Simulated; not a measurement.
# H4Pd4, PBE with spin-orbit coupling: a self-consistent calculation at fixed positions

Program: an electronic-structure code (development build), plane waves with its own PAW datasets. The cell is strained, with displaced atoms. It was generated, and needn't be a real material.

## Input

Lengths are in Å, energies in eV and positions fractional. Keys for the starting density, mixing and convergence are left out.

```yaml
crystal:
  lattice:
    - [-2.047186, -0.021425, 2.07461]
    - [1.966693, -3.967678, 2.036966]
    - [2.074217, 4.032353, 2.058791]
  atoms:
    - { symbol: H, position: [0.960663, 0.038317, 0.027416] }
    - { symbol: H, position: [0.983729, 0.516732, 0.525578] }
    - { symbol: H, position: [0.419749, 0.048974, 0.559552] }
    - { symbol: H, position: [0.546396, 0.506388, 0.068389] }
    - { symbol: Pd, position: [0.994921, 0.187531, 0.677507] }
    - { symbol: Pd, position: [0.948777, 0.757485, 0.234642] }
    - { symbol: Pd, position: [0.472173, 0.2083, 0.238259] }
    - { symbol: Pd, position: [0.471991, 0.75892, 0.698968] }
kpoints:
  mp_grid: { grid: [6, 4, 4], shift: [0.5, 0.5, 0.0] }
magnetization:
  noncollinear: true
  spin_orbit: true
scf:
  occupations: { method: fermi_dirac }
hamiltonian:
  pseudopotentials: { kind: paw_fr }
  xc: pbe
basis:
  ecutwfc: 420
```

## Result

- Free energy: -27961.4960 eV per cell, -3495.1870 eV per atom (its zero depends on the PAW datasets)
- Energy extrapolated to zero smearing: -27961.4648 eV per cell
- Valence electrons: 76
- k-points at the start of the run: 48
- Spin: spinor wavefunctions, with every site's spin moment under 0.01 μB

Electrons near each atom are the smooth valence density's integral over a sphere (radii in Å: H 0.66, Pd 1.40). The spheres may overlap, only waves up to 11 Å⁻¹ are summed, and the values aren't ionic charges.

| Atom | Electrons |
|---|---|
| H 1 | 0.65 |
| H 2 | 0.62 |
| H 3 | 0.90 |
| H 4 | 0.63 |
| Pd 5 | 17.88 |
| Pd 6 | 17.59 |
| Pd 7 | 17.60 |
| Pd 8 | 17.57 |

Long-wave Fourier components of the smooth valence density, as the integral over the cell of the density times exp(-iG·r), in electrons:

| h k l | d, Å | Re | Im |
|---|---|---|---|
| 0 0 1 | 4.721 | -8.75 | -2.23 |
| 0 1 0 | 4.620 | 11.0 | 1.31 |
| 0 1 -1 | 3.999 | -1.02 | 0.00 |
| 1 0 0 | 2.914 | -0.18 | 0.06 |
| 0 1 1 | 2.876 | -2.73 | 2.62 |
| 1 1 0 | 2.487 | -1.66 | -0.65 |
| 1 0 1 | 2.482 | 1.84 | 1.09 |
| 1 0 -1 | 2.477 | -4.08 | 0.97 |
| 1 -1 0 | 2.443 | 3.95 | -0.55 |
| 0 1 -2 | 2.440 | -4.64 | 0.99 |
| 0 2 -1 | 2.398 | 3.17 | -0.10 |
| 1 1 -1 | 2.372 | -34.3 | -2.27 |
| 0 0 2 | 2.361 | -29.6 | -17.1 |
| 1 -1 1 | 2.338 | -32.4 | -9.57 |

This state isn't known to be the ground state.
